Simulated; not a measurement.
# Ag2S4K4, r2SCAN: a self-consistent calculation at fixed positions

Program: an electronic-structure code (development build), plane waves with its own PAW datasets. The cell is a known structure type with other elements put in, at an estimated volume. It was generated, and needn't be a real material.

## Input

Lengths are in Å, energies in eV and positions fractional. Keys for the starting density, mixing and convergence are left out.

```yaml
crystal:
  lattice:
    - [0.0, 0.0, 6.261543]
    - [7.024602, 0.0, 0.0]
    - [3.512301, 6.402399, -3.130771]
  atoms:
    - { symbol: Ag, position: [0.25, 0.0, 0.0] }
    - { symbol: Ag, position: [0.75, 0.0, 0.0] }
    - { symbol: S, position: [0.8965, 0.2988, 0.793] }
    - { symbol: S, position: [0.1035, 0.7012, 0.207] }
    - { symbol: S, position: [0.6035, 0.0918, 0.207] }
    - { symbol: S, position: [0.3965, 0.9082, 0.793] }
    - { symbol: K, position: [0.1478, 0.1972, 0.2956] }
    - { symbol: K, position: [0.8522, 0.8028, 0.7044] }
    - { symbol: K, position: [0.3522, 0.4928, 0.7044] }
    - { symbol: K, position: [0.6478, 0.5072, 0.2956] }
kpoints:
  mp_grid: { grid: [3, 3, 3], shift: [0.0, 0.0, 0.0] }
magnetization:
  spin_polarized: false
scf:
  occupations: { method: gaussian, width: 0.1601 }
  lower_state_search: "off"
hamiltonian:
  pseudopotentials: { kind: paw }
  xc: r2scan
basis:
  ecutwfc: 500
```

## Result

- Free energy: -25008.7979 eV per cell, -2500.8798 eV per atom (its zero depends on the PAW datasets)
- Energy extrapolated to zero smearing: -25008.7236 eV per cell
- Valence electrons: 98
- k-points at the start of the run: 8
- Spin: not polarised

Electrons near each atom are the smooth valence density's integral over a sphere (radii in Å: Ag 1.40, S 1.32, K 1.40). The spheres may overlap, only waves up to 11 Å⁻¹ are summed, and the values aren't ionic charges.

| Atom | Electrons |
|---|---|
| Ag 1 | 18.19 |
| Ag 2 | 18.19 |
| S 3 | 5.30 |
| S 4 | 5.30 |
| S 5 | 5.30 |
| S 6 | 5.30 |
| K 7 | 7.83 |
| K 8 | 7.83 |
| K 9 | 7.83 |
| K 10 | 7.83 |

Long-wave Fourier components of the smooth valence density, as its integral over the cell times exp(-iG·r), in electrons:

| h k l | d, Å | Re | Im |
|---|---|---|---|
| 0 0 1 | 6.402 | 31.3 | 0.00 |
| 0 1 0 | 6.159 | 29.4 | 0.00 |
| 0 1 1 | 6.159 | 29.4 | 0.00 |
| 1 1 1 | 3.775 | -5.65 | 0.00 |
| 1 1 -1 | 3.775 | 5.65 | 0.00 |
| 1 -1 0 | 3.775 | 5.65 | 0.00 |
| 1 -1 -2 | 3.775 | -5.65 | 0.00 |
| 0 1 2 | 3.648 | 38.8 | 0.00 |
| 0 1 -1 | 3.648 | 38.8 | 0.00 |
| 0 2 1 | 3.512 | 8.83 | 0.00 |
| 0 0 2 | 3.201 | -1.78 | 0.00 |
| 2 0 -1 | 3.131 | 6.48 | 0.00 |
| 0 2 0 | 3.079 | 25.4 | 0.00 |
| 0 2 2 | 3.079 | 25.4 | 0.00 |

This state isn't known to be the ground state.
